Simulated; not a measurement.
# Ca2RuO4, PBE: a self-consistent calculation at fixed positions

Program: an electronic-structure code (development build), plane waves with its own PAW datasets. The cell is a known structure type with other elements put in, at an estimated volume. It was generated, and needn't be a real material.

## Input

Lengths are in Å, energies in eV and positions fractional. Keys for the starting density, mixing and convergence are left out.

```yaml
crystal:
  lattice:
    - [0.0, 3.73265, 0.0]
    - [3.73265, 0.0, 0.0]
    - [1.866325, 1.866325, -6.147769]
  atoms:
    - { symbol: Ca, position: [0.1468, 0.1468, 0.7064] }
    - { symbol: Ca, position: [0.8532, 0.8532, 0.2936] }
    - { symbol: Ru, position: [0.5, 0.5, 0.0] }
    - { symbol: O, position: [0.5, 0.0, 0.0] }
    - { symbol: O, position: [0.0, 0.5, 0.0] }
    - { symbol: O, position: [0.3389, 0.3389, 0.3222] }
    - { symbol: O, position: [0.6611, 0.6611, 0.6778] }
kpoints:
  mp_grid: { grid: [5, 5, 3], shift: [0.5, 0.5, 0.5] }
magnetization:
  spin_polarized: false
scf:
  occupations: { method: fermi_dirac }
  lower_state_search: "off"
hamiltonian:
  pseudopotentials: { kind: paw }
  xc: pbe
basis:
  ecutwfc: 420
```

## Result

- Free energy: -11786.5363 eV per cell, -1683.7909 eV per atom (its zero depends on the PAW datasets)
- Energy extrapolated to zero smearing: -11786.4814 eV per cell
- Valence electrons: 60
- k-points at the start of the run: 24
- Spin: not polarised

Electrons near each atom are the smooth valence density's integral over a sphere (radii in Å: Ca 1.40, Ru 1.40, O 0.95). The spheres may overlap, only waves up to 11 Å⁻¹ are summed, and the values aren't ionic charges.

| Atom | Electrons |
|---|---|
| Ca 1 | 8.48 |
| Ca 2 | 8.48 |
| Ru 3 | 16.59 |
| O 4 | 5.86 |
| O 5 | 5.86 |
| O 6 | 5.67 |
| O 7 | 5.67 |

Long-wave Fourier components of the smooth valence density, as its integral over the cell times exp(-iG·r), in electrons:

| h k l | d, Å | Re | Im |
|---|---|---|---|
| 0 0 1 | 6.148 | 15.6 | 0.00 |
| 0 1 0 | 3.572 | -8.40 | 0.00 |
| 0 1 1 | 3.572 | -8.40 | 0.00 |
| 1 0 0 | 3.572 | -8.40 | 0.00 |
| 1 0 1 | 3.572 | -8.40 | 0.00 |
| 0 0 2 | 3.074 | 3.28 | 0.00 |
| 0 1 2 | 2.760 | -9.97 | 0.00 |
| 0 1 -1 | 2.760 | -9.97 | 0.00 |
| 1 0 2 | 2.760 | -9.97 | 0.00 |
| 1 0 -1 | 2.760 | -9.97 | 0.00 |
| 1 1 1 | 2.639 | 18.5 | 0.00 |
| 1 -1 0 | 2.639 | 18.5 | 0.00 |
| 1 1 0 | 2.425 | -5.84 | 0.00 |
| 1 1 2 | 2.425 | -5.84 | 0.00 |

This state isn't known to be the ground state.
